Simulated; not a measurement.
# BiAgCs2Br6, PBE: a self-consistent calculation at fixed positions

Program: an electronic-structure code (development build), plane waves with its own PAW datasets. The cell is strained, with displaced atoms. It was generated, and needn't be a real material.

## Input

Lengths are in Å, energies in eV and positions fractional. Keys for the starting density, mixing and convergence are left out.

```yaml
crystal:
  lattice:
    - [-0.127178, 5.831998, 5.849355]
    - [5.439329, -0.06751, 5.789687]
    - [5.475695, 5.808696, -0.103876]
  atoms:
    - { symbol: Bi, position: [0.005653, 0.004657, 0.991369] }
    - { symbol: Ag, position: [0.516762, 0.515116, 0.498646] }
    - { symbol: Cs, position: [0.212911, 0.248225, 0.266228] }
    - { symbol: Cs, position: [0.740419, 0.762021, 0.745221] }
    - { symbol: Br, position: [0.259057, 0.767076, 0.253269] }
    - { symbol: Br, position: [0.23073, 0.76879, 0.765904] }
    - { symbol: Br, position: [0.704643, 0.261836, 0.767366] }
    - { symbol: Br, position: [0.724335, 0.238318, 0.268277] }
    - { symbol: Br, position: [0.259217, 0.279052, 0.729935] }
    - { symbol: Br, position: [0.756834, 0.742036, 0.230826] }
kpoints:
  mp_grid: { grid: [3, 3, 3], shift: [0.0, 0.5, 0.5] }
magnetization:
  spin_polarized: false
scf:
  occupations: { method: fermi_dirac, width: 0.0769 }
  lower_state_search: "off"
hamiltonian:
  pseudopotentials: { kind: paw }
  xc: pbe
basis:
  ecutwfc: 420
```

## Result

- Free energy: -48038.5777 eV per cell, -4803.8578 eV per atom (its zero depends on the PAW datasets)
- Energy extrapolated to zero smearing: -48038.5777 eV per cell
- Valence electrons: 94
- k-points at the start of the run: 14
- Spin: not polarised

Electrons near each atom are the smooth valence density's integral over a sphere (radii in Å: Bi 1.40, Ag 1.40, Cs 1.40, Br 1.40). The spheres may overlap, only waves up to 11 Å⁻¹ are summed, and the values aren't ionic charges.

| Atom | Electrons |
|---|---|
| Bi 1 | 12.59 |
| Ag 2 | 17.88 |
| Cs 3 | 6.67 |
| Cs 4 | 6.67 |
| Br 5 | 6.03 |
| Br 6 | 6.15 |
| Br 7 | 6.05 |
| Br 8 | 6.08 |
| Br 9 | 6.03 |
| Br 10 | 6.06 |

Long-wave Fourier components of the smooth valence density, as its integral over the cell times exp(-iG·r), in electrons:

| h k l | d, Å | Re | Im |
|---|---|---|---|
| 1 0 0 | 6.714 | -5.67 | 1.34 |
| 0 0 1 | 6.674 | -5.10 | 0.48 |
| 0 1 0 | 6.617 | -3.97 | 1.19 |
| 1 1 1 | 6.513 | -7.00 | 3.05 |
| 1 1 0 | 5.870 | 26.9 | -2.68 |
| 1 0 1 | 5.853 | 27.3 | -2.17 |
| 0 1 1 | 5.519 | 26.9 | 0.03 |
| 0 1 -1 | 4.161 | 25.9 | 0.31 |
| 2 1 1 | 4.128 | 25.1 | -1.66 |
| 1 0 -1 | 4.080 | 25.3 | -0.02 |
| 1 -1 0 | 4.048 | 25.8 | -1.60 |
| 1 1 2 | 3.983 | 25.1 | 0.95 |
| 1 2 1 | 3.964 | 24.8 | -4.70 |
| 1 1 -1 | 3.549 | -1.40 | 1.81 |

This state isn't known to be the ground state.
